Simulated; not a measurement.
# Ir2Mn6N2, a composed functional: a self-consistent calculation at fixed positions

Program: an electronic-structure code (development build), plane waves with its own PAW datasets. The cell is strained, with displaced atoms. It was generated, and needn't be a real material.

## Input

Lengths are in Å, energies in eV and positions fractional. Keys for the starting density, mixing and convergence are left out.

```yaml
crystal:
  lattice:
    - [7.507728, 0.107044, -0.079923]
    - [0.053522, 3.892098, -0.106101]
    - [-0.039961, -0.106101, 3.712069]
  atoms:
    - { symbol: Ir, position: [0.006991, 0.006246, 0.000312] }
    - { symbol: Ir, position: [0.495606, 0.991761, 0.005744] }
    - { symbol: Mn, position: [0.998098, 0.487629, 0.514214] }
    - { symbol: Mn, position: [0.493313, 0.497112, 0.497741] }
    - { symbol: Mn, position: [0.244147, 0.000126, 0.487025] }
    - { symbol: Mn, position: [0.746513, 0.011335, 0.513645] }
    - { symbol: Mn, position: [0.252073, 0.488756, 0.001036] }
    - { symbol: Mn, position: [0.757935, 0.508378, 0.991999] }
    - { symbol: "N", position: [0.252301, 0.499622, 0.494273] }
    - { symbol: "N", position: [0.755065, 0.499602, 0.506251] }
kpoints:
  mp_grid: { grid: [3, 5, 5], shift: [0.5, 0.0, 0.5] }
magnetization:
  spin_polarized: false
scf:
  occupations: { method: fermi_dirac }
  lower_state_search: "off"
hamiltonian:
  pseudopotentials: { kind: paw }
  xc: { exchange: slater, correlation: none }
basis:
  ecutwfc: 420
```

## Result

- Free energy: -46313.9819 eV per cell, -4631.3982 eV per atom (its zero depends on the PAW datasets)
- Energy extrapolated to zero smearing: -46313.7582 eV per cell
- Valence electrons: 134
- k-points at the start of the run: 38
- Spin: not polarised

Electrons near each atom are the smooth valence density's integral over a sphere (radii in Å: Ir 1.40, Mn 1.40, N 1.02). The spheres may overlap, only waves up to 11 Å⁻¹ are summed, and the values aren't ionic charges.

| Atom | Electrons |
|---|---|
| Ir 1 | 16.07 |
| Ir 2 | 16.03 |
| Mn 3 | 15.57 |
| Mn 4 | 15.48 |
| Mn 5 | 15.37 |
| Mn 6 | 15.25 |
| Mn 7 | 15.62 |
| Mn 8 | 15.55 |
| N 9 | 5.34 |
| N 10 | 5.31 |

Long-wave Fourier components of the smooth valence density, as its integral over the cell times exp(-iG·r), in electrons:

| h k l | d, Å | Re | Im |
|---|---|---|---|
| 1 0 0 | 7.504 | 0.81 | -1.54 |
| 0 1 0 | 3.886 | -7.03 | -2.09 |
| 2 0 0 | 3.752 | -7.07 | 1.34 |
| 0 0 1 | 3.707 | -6.97 | 1.01 |
| 1 1 0 | 3.490 | -0.89 | -2.14 |
| 1 -1 0 | 3.413 | 0.30 | 1.15 |
| 1 0 -1 | 3.351 | 3.01 | -1.98 |
| 1 0 1 | 3.297 | -2.56 | 1.03 |
| 0 1 -1 | 2.760 | 4.42 | 3.10 |
| 2 1 0 | 2.737 | 4.26 | -3.97 |
| 2 0 -1 | 2.664 | 4.08 | 0.81 |
| 2 -1 0 | 2.664 | 4.11 | -4.04 |
| 1 1 -1 | 2.620 | -1.57 | -0.32 |
| 0 1 1 | 2.611 | 3.96 | 0.12 |

This state isn't known to be the ground state.
